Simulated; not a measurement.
# EuAg4In8, a composed functional: a self-consistent calculation at fixed positions

Program: an electronic-structure code (development build), plane waves with its own PAW datasets. The cell is strained, with displaced atoms. It was generated, and needn't be a real material.

## Input

Lengths are in Å, energies in eV and positions fractional. Keys for the starting density, mixing and convergence are left out.

```yaml
crystal:
  lattice:
    - [0.025983, -0.200414, 5.754811]
    - [4.980086, -4.613306, 3.070238]
    - [4.77085, 4.430053, -3.025976]
  atoms:
    - { symbol: Eu, position: [0.041053, 0.970703, 0.010561] }
    - { symbol: Ag, position: [0.497328, 0.997608, 0.516897] }
    - { symbol: Ag, position: [0.448716, 0.520476, 0.014406] }
    - { symbol: Ag, position: [0.097102, 0.927209, 0.487373] }
    - { symbol: Ag, position: [0.956037, 0.512171, 0.024877] }
    - { symbol: In, position: [0.048444, 0.321552, 0.373298] }
    - { symbol: In, position: [0.303718, 0.663774, 0.340381] }
    - { symbol: In, position: [0.014919, 0.653668, 0.608458] }
    - { symbol: In, position: [0.707011, 0.334465, 0.67457] }
    - { symbol: In, position: [0.522186, 0.791705, 0.825324] }
    - { symbol: In, position: [0.298121, 0.178736, 0.775447] }
    - { symbol: In, position: [0.475018, 0.218915, 0.190939] }
    - { symbol: In, position: [0.766046, 0.748556, 0.24174] }
kpoints:
  mp_grid: { grid: [4, 3, 3], shift: [0.5, 0.0, 0.5] }
magnetization:
  spin_polarized: false
scf:
  occupations: { method: fermi_dirac }
  lower_state_search: standard
hamiltonian:
  pseudopotentials: { kind: paw }
  xc: { exchange: r2scan, correlation: pbe }
basis:
  ecutwfc: 500
```

## Result

- Free energy: -84072.0784 eV per cell, -6467.0830 eV per atom (its zero depends on the PAW datasets)
- Energy extrapolated to zero smearing: -84071.9901 eV per cell
- Valence electrons: 197
- k-points at the start of the run: 18
- Spin: not polarised

Electrons near each atom are the smooth valence density's integral over a sphere (radii in Å: Eu 1.40, Ag 1.40, In 1.40). The spheres may overlap, only waves up to 11 Å⁻¹ are summed, and the values aren't ionic charges.

| Atom | Electrons |
|---|---|
| Eu 1 | 14.82 |
| Ag 2 | 18.45 |
| Ag 3 | 18.30 |
| Ag 4 | 18.75 |
| Ag 5 | 18.58 |
| In 6 | 11.72 |
| In 7 | 12.01 |
| In 8 | 11.80 |
| In 9 | 11.54 |
| In 10 | 11.99 |
| In 11 | 11.81 |
| In 12 | 11.65 |
| In 13 | 12.04 |

Long-wave Fourier components of the smooth valence density, as its integral over the cell times exp(-iG·r), in electrons:

| h k l | d, Å | Re | Im |
|---|---|---|---|
| 0 1 0 | 6.670 | -0.19 | 14.2 |
| 0 0 1 | 6.416 | -1.81 | -5.76 |
| 1 1 -1 | 4.982 | -5.51 | -0.04 |
| 1 1 0 | 4.962 | -7.01 | -3.52 |
| 1 0 -1 | 4.933 | -2.60 | 16.4 |
| 0 1 1 | 4.872 | -27.9 | 5.51 |
| 1 0 0 | 4.659 | 1.47 | -16.9 |
| 0 1 -1 | 4.410 | -38.2 | -10.1 |
| 1 2 0 | 3.533 | -0.09 | 3.87 |
| 1 2 -1 | 3.442 | 11.7 | 7.66 |
| 1 0 -2 | 3.436 | 5.91 | -12.1 |
| 1 -1 -1 | 3.393 | 18.7 | 14.8 |
| 1 1 -2 | 3.361 | 0.45 | -3.96 |
| 1 1 1 | 3.342 | 15.6 | -1.10 |

This state isn't known to be the ground state.
